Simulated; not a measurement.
# CsCl3Au, BLYP: a self-consistent calculation at fixed positions

Program: an electronic-structure code (development build), plane waves with its own PAW datasets. The cell is strained, with displaced atoms. It was generated, and needn't be a real material.

## Input

Lengths are in Å, energies in eV and positions fractional. Keys for the starting density, mixing and convergence are left out.

```yaml
crystal:
  lattice:
    - [4.889113, -0.004864, -0.051293]
    - [-0.004864, 4.772852, -0.000429]
    - [-0.051293, -0.000429, 4.737645]
  atoms:
    - { symbol: Cs, position: [0.546365, 0.487977, 0.506642] }
    - { symbol: Cl, position: [0.460237, 0.978346, 0.006981] }
    - { symbol: Cl, position: [0.025434, 0.449945, 0.992314] }
    - { symbol: Cl, position: [0.056947, 0.975929, 0.486009] }
    - { symbol: Au, position: [0.987828, 0.000194, 0.960934] }
kpoints:
  mp_grid: { grid: [4, 4, 4], shift: [0.5, 0.0, 0.5] }
magnetization:
  spin_polarized: false
scf:
  occupations: { method: cold, width: 0.1674 }
  lower_state_search: "off"
hamiltonian:
  pseudopotentials: { kind: paw }
  xc: blyp
basis:
  ecutwfc: 420
```

## Result

- Free energy: -22121.3610 eV per cell, -4424.2722 eV per atom (its zero depends on the PAW datasets)
- Energy extrapolated to zero smearing: -22121.3599 eV per cell
- Valence electrons: 49
- k-points at the start of the run: 32
- Spin: not polarised

Electrons near each atom are the smooth valence density's integral over a sphere (radii in Å: Cs 1.40, Cl 1.28, Au 1.40). The spheres may overlap, only waves up to 11 Å⁻¹ are summed, and the values aren't ionic charges.

| Atom | Electrons |
|---|---|
| Cs 1 | 6.74 |
| Cl 2 | 6.36 |
| Cl 3 | 6.50 |
| Cl 4 | 6.39 |
| Au 5 | 18.21 |

Long-wave Fourier components of the smooth valence density, as the integral over the cell of the density times exp(-iG·r), in electrons:

| h k l | d, Å | Re | Im |
|---|---|---|---|
| 1 0 0 | 4.888 | 15.1 | -1.26 |
| 0 1 0 | 4.773 | 15.2 | -0.56 |
| 0 0 1 | 4.737 | 14.6 | 3.51 |
| 1 0 -1 | 3.439 | 12.8 | -3.37 |
| 1 -1 0 | 3.418 | 12.1 | -0.92 |
| 1 1 0 | 3.412 | 12.6 | -2.85 |
| 1 0 1 | 3.366 | 11.7 | 2.65 |
| 0 1 -1 | 3.362 | 12.0 | -3.29 |
| 0 1 1 | 3.362 | 12.3 | 1.18 |
| 1 -1 -1 | 2.792 | -0.15 | 1.87 |
| 1 1 -1 | 2.788 | -0.80 | -2.15 |
| 1 -1 1 | 2.753 | -0.78 | 6.73 |
| 1 1 1 | 2.749 | -1.16 | 2.73 |
| 2 0 0 | 2.444 | 17.2 | -0.61 |

This state isn't known to be the ground state.
